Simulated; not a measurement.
# SrS2K, a composed functional: a self-consistent calculation at fixed positions

Program: an electronic-structure code (development build), plane waves with its own PAW datasets. The cell is a known structure type with other elements put in, then strained and with its atoms displaced. It was generated, and needn't be a real material.

## Input

Lengths are in Å, energies in eV and positions fractional. Keys for the starting density, mixing and convergence are left out.

```yaml
crystal:
  lattice:
    - [2.17485, 3.555472, 0.068182]
    - [-1.998729, 3.453788, 0.021392]
    - [-1.97091, 1.213001, 7.294788]
  atoms:
    - { symbol: Sr, position: [0.424406, 0.018537, 0.486693] }
    - { symbol: S, position: [0.157046, 0.525307, 0.716604] }
    - { symbol: S, position: [0.825633, 0.377784, 0.31578] }
    - { symbol: K, position: [0.93212, 0.094638, 0.018048] }
kpoints:
  mp_grid: { grid: [3, 3, 2], shift: [0, 0, 0] }
magnetization:
  spin_polarized: false
scf:
  occupations: { method: fermi_dirac, width: 0.141 }
hamiltonian:
  pseudopotentials: { kind: paw }
  xc:
    exchange: hjs_pbesol
    correlation: pbesol
    exx: { coeff: 0.274, omega: 0.263 }
basis:
  ecutwfc: 420
```

## Result

The hybrid ran on the mesh above. Its free energy and density were then corrected to a 5×5×3 mesh, by adding the change that a PBEsol run showed between the two meshes.

- Free energy: -6820.7376 eV per cell, -1705.1844 eV per atom (its zero depends on the PAW datasets)
- Valence electrons: 31
- k-points at the start of the run: 10
- Spin: not polarised

Electrons near each atom are the smooth valence density's integral over a sphere (radii in Å: Sr 1.40, S 1.32, K 1.40). The spheres may overlap, only waves up to 11 Å⁻¹ are summed, and the values aren't ionic charges.

| Atom | Electrons |
|---|---|
| Sr 1 | 8.28 |
| S 2 | 5.19 |
| S 3 | 5.44 |
| K 4 | 7.89 |

Long-wave Fourier components of the smooth valence density, as its integral over the cell times exp(-iG·r), in electrons:

| h k l | d, Å | Re | Im |
|---|---|---|---|
| 0 0 1 | 7.300 | -3.90 | -1.27 |
| 0 0 2 | 3.650 | 5.69 | 0.85 |
| 1 0 0 | 3.631 | 3.95 | 0.10 |
| 0 1 1 | 3.460 | -2.11 | -3.66 |
| 1 1 0 | 3.443 | 0.14 | -3.06 |
| 1 0 -1 | 3.439 | 3.51 | 4.00 |
| 1 1 1 | 3.359 | 4.38 | -0.77 |
| 0 1 0 | 3.346 | 4.41 | -5.45 |
| 1 0 1 | 3.091 | 12.8 | 3.89 |
| 0 1 2 | 2.945 | 13.0 | -2.87 |
| 1 1 -1 | 2.916 | 13.6 | 3.15 |
| 1 1 2 | 2.769 | 3.52 | -3.42 |
| 1 0 -2 | 2.765 | 0.12 | 1.59 |
| 0 1 -1 | 2.746 | 2.91 | -0.09 |

This state isn't known to be the ground state.
